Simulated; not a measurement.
# Cs, PBE: a self-consistent calculation at fixed positions

Program: an electronic-structure code (development build), plane waves with its own PAW datasets. The system is an isolated atom, molecule or cluster in a periodic box.

## Input

Lengths are in Å, energies in eV and positions fractional. Keys for the starting density, mixing and convergence are left out.

```yaml
crystal:
  lattice:
    - [8.138992, 0.0, 0.0]
    - [0.0, 6.036159, 0.0]
    - [0.0, 0.0, 6.288379]
  atoms:
    - { symbol: Cs, position: [0.021054, 0.848392, 0.795828] }
kpoints:
  mp_grid: { grid: [1, 1, 1], shift: [0.0, 0.0, 0.0] }
magnetization:
  spin_polarized: false
scf:
  occupations: { method: fermi_dirac }
  lower_state_search: "off"
hamiltonian:
  pseudopotentials: { kind: paw }
  xc: pbe
basis:
  ecutwfc: 420
```

## Result

- Free energy: -5671.0108 eV per cell, -5671.0108 eV per atom (its zero depends on the PAW datasets)
- Energy extrapolated to zero smearing: -5670.9415 eV per cell
- Valence electrons: 9
- k-points at the start of the run: 1
- Spin: not polarised

Electrons near each atom are the smooth valence density's integral over a sphere (radii in Å: Cs 1.40). The spheres may overlap, only waves up to 11 Å⁻¹ are summed, and the values aren't ionic charges.

| Atom | Electrons |
|---|---|
| Cs 1 | 6.65 |

Long-wave Fourier components of the smooth valence density, as its integral over the cell times exp(-iG·r), in electrons:

| h k l | d, Å | Re | Im |
|---|---|---|---|
| 1 0 0 | 8.139 | 7.31 | -0.97 |
| 0 0 1 | 6.288 | 1.84 | 6.21 |
| 0 1 0 | 6.036 | 3.67 | 5.16 |
| 1 0 1 | 4.976 | 2.31 | 5.17 |
| 1 0 -1 | 4.976 | 0.88 | -5.60 |
| 1 1 0 | 4.848 | 3.78 | 4.05 |
| 1 -1 0 | 4.848 | 2.59 | -4.90 |
| 0 1 1 | 4.355 | -3.12 | 3.98 |
| 0 1 -1 | 4.355 | 4.78 | -1.64 |
| 2 0 0 | 4.069 | 4.63 | -1.26 |
| 1 1 1 | 3.840 | -2.25 | 3.83 |
| 1 1 -1 | 3.840 | 3.97 | -1.98 |
| 1 -1 1 | 3.840 | 4.35 | 0.87 |
| 1 -1 -1 | 3.840 | -3.17 | -3.10 |

This state isn't known to be the ground state.
